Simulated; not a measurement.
# LaZr, a composed functional: a self-consistent calculation at fixed positions

Program: an electronic-structure code (development build), plane waves with its own PAW datasets. The cell is a known structure type with other elements put in, then strained and with its atoms displaced. It was generated, and needn't be a real material.

## Input

Lengths are in Å, energies in eV and positions fractional. Keys for the starting density, mixing and convergence are left out.

```yaml
crystal:
  lattice:
    - [3.546302, -0.006829, 0.002944]
    - [-0.006829, 3.600614, -0.020902]
    - [0.002944, -0.020902, 3.591824]
  atoms:
    - { symbol: La, position: [0.483061, 0.51661, 0.486705] }
    - { symbol: Zr, position: [0.000983, 0.995527, 0.013119] }
kpoints:
  mp_grid: { grid: [5, 5, 5], shift: [0.5, 0.5, 0.0] }
magnetization:
  spin_polarized: false
scf:
  occupations: { method: cold, width: 0.108 }
  lower_state_search: "off"
hamiltonian:
  pseudopotentials: { kind: paw }
  xc: { exchange: { slater: 0.33, rpbe: 0.67 }, correlation: pbe }
basis:
  ecutwfc: 420
```

## Result

- Free energy: -10315.5278 eV per cell, -5157.7639 eV per atom (its zero depends on the PAW datasets)
- Energy extrapolated to zero smearing: -10315.5263 eV per cell
- Valence electrons: 23
- k-points at the start of the run: 63
- Spin: not polarised

Electrons near each atom are the smooth valence density's integral over a sphere (radii in Å: La 1.40, Zr 1.40). The spheres may overlap, only waves up to 11 Å⁻¹ are summed, and the values aren't ionic charges.

| Atom | Electrons |
|---|---|
| La 1 | 8.63 |
| Zr 2 | 10.26 |

Long-wave Fourier components of the smooth valence density, as its integral over the cell times exp(-iG·r), in electrons:

| h k l | d, Å | Re | Im |
|---|---|---|---|
| 0 1 0 | 3.600 | 1.88 | 0.75 |
| 0 0 1 | 3.592 | 1.86 | -1.03 |
| 1 0 0 | 3.546 | 1.89 | -0.59 |
| 0 1 -1 | 2.558 | 7.57 | 0.00 |
| 1 -1 0 | 2.531 | 7.45 | 0.43 |
| 0 1 1 | 2.528 | 7.47 | -0.31 |
| 1 0 1 | 2.526 | 7.40 | 0.10 |
| 1 1 0 | 2.522 | 7.46 | 0.11 |
| 1 0 -1 | 2.521 | 7.44 | 0.42 |
| 1 -1 1 | 2.078 | 1.83 | -0.86 |
| 1 1 -1 | 2.071 | 1.77 | 0.48 |
| 1 -1 -1 | 2.060 | 1.79 | -0.04 |
| 1 1 1 | 2.057 | 1.78 | -0.34 |
| 0 2 0 | 1.800 | 3.27 | -0.02 |

This state isn't known to be the ground state.
